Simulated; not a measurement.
# H4Se2O8Cs2, a composed functional: a self-consistent calculation at fixed positions

Program: an electronic-structure code (development build), plane waves with its own PAW datasets. The cell is a known structure type with other elements put in, at an estimated volume. It was generated, and needn't be a real material.

## Input

Lengths are in Å, energies in eV and positions fractional. Keys for the starting density, mixing and convergence are left out.

```yaml
crystal:
  lattice:
    - [8.159172, 0.0, 0.0]
    - [0.0, 6.576049, 0.0]
    - [-1.534649, 0.0, 4.80001]
  atoms:
    - { symbol: H, position: [0.353342, 0.749308, 0.180926] }
    - { symbol: H, position: [0.646658, 0.249308, 0.819074] }
    - { symbol: Se, position: [0.23901, 0.763, 0.5288] }
    - { symbol: Se, position: [0.76099, 0.263, 0.4712] }
    - { symbol: H, position: [0.0, 0.5, 0.5] }
    - { symbol: H, position: [0.0, 0.0, 0.5] }
    - { symbol: O, position: [0.3237, 0.7556, 0.8463] }
    - { symbol: O, position: [0.6763, 0.2556, 0.1537] }
    - { symbol: O, position: [0.3942, 0.753, 0.3894] }
    - { symbol: O, position: [0.6058, 0.253, 0.6106] }
    - { symbol: Cs, position: [0.26471, 0.25, 0.03156] }
    - { symbol: Cs, position: [0.73529, 0.75, 0.96844] }
    - { symbol: O, position: [0.124, 0.942, 0.4007] }
    - { symbol: O, position: [0.876, 0.442, 0.5993] }
    - { symbol: O, position: [0.136, 0.546, 0.433] }
    - { symbol: O, position: [0.864, 0.046, 0.567] }
kpoints:
  mp_grid: { grid: [3, 3, 4], shift: [0.0, 0.0, 0.0] }
magnetization:
  spin_polarized: false
scf:
  occupations: { method: fermi_dirac }
  lower_state_search: "off"
hamiltonian:
  pseudopotentials: { kind: paw }
  xc: { exchange: { pbe: 0.73, b88: 0.27 }, correlation: vwn5 }
basis:
  ecutwfc: 420
```

## Result

- Free energy: -27161.2437 eV per cell, -1697.5777 eV per atom (its zero depends on the PAW datasets)
- Energy extrapolated to zero smearing: -27161.1966 eV per cell
- Valence electrons: 102
- k-points at the start of the run: 14
- Spin: not polarised

Electrons near each atom are the smooth valence density's integral over a sphere (radii in Å: H 0.66, Se 1.40, O 0.95, Cs 1.40). The spheres may overlap, only waves up to 11 Å⁻¹ are summed, and the values aren't ionic charges.

| Atom | Electrons |
|---|---|
| H 1 | 0.98 |
| H 2 | 0.98 |
| Se 3 | 19.54 |
| Se 4 | 19.54 |
| H 5 | 0.66 |
| H 6 | 0.66 |
| O 7 | 5.99 |
| O 8 | 5.99 |
| O 9 | 6.05 |
| O 10 | 6.05 |
| Cs 11 | 6.70 |
| Cs 12 | 6.70 |
| O 13 | 6.06 |
| O 14 | 6.06 |
| O 15 | 5.88 |
| O 16 | 5.88 |

Long-wave Fourier components of the smooth valence density, as its integral over the cell times exp(-iG·r), in electrons:

| h k l | d, Å | Re | Im |
|---|---|---|---|
| 1 0 0 | 7.772 | 2.90 | 0.00 |
| 1 1 0 | 5.020 | 37.6 | -1.83 |
| 1 -1 0 | 5.020 | -37.6 | -1.83 |
| 0 0 1 | 4.800 | -36.4 | 0.00 |
| 1 0 -1 | 4.787 | -11.0 | 0.00 |
| 2 0 0 | 3.886 | -36.8 | 0.00 |
| 0 1 1 | 3.877 | -3.59 | -1.03 |
| 0 1 -1 | 3.877 | 3.59 | 1.03 |
| 1 1 -1 | 3.870 | -35.7 | 1.82 |
| 1 -1 -1 | 3.870 | 35.7 | 1.82 |
| 1 0 1 | 3.621 | -14.0 | 0.00 |
| 2 0 -1 | 3.604 | 17.8 | 0.00 |
| 2 1 0 | 3.345 | -7.52 | 0.38 |
| 2 -1 0 | 3.345 | 7.52 | 0.38 |

This state isn't known to be the ground state.
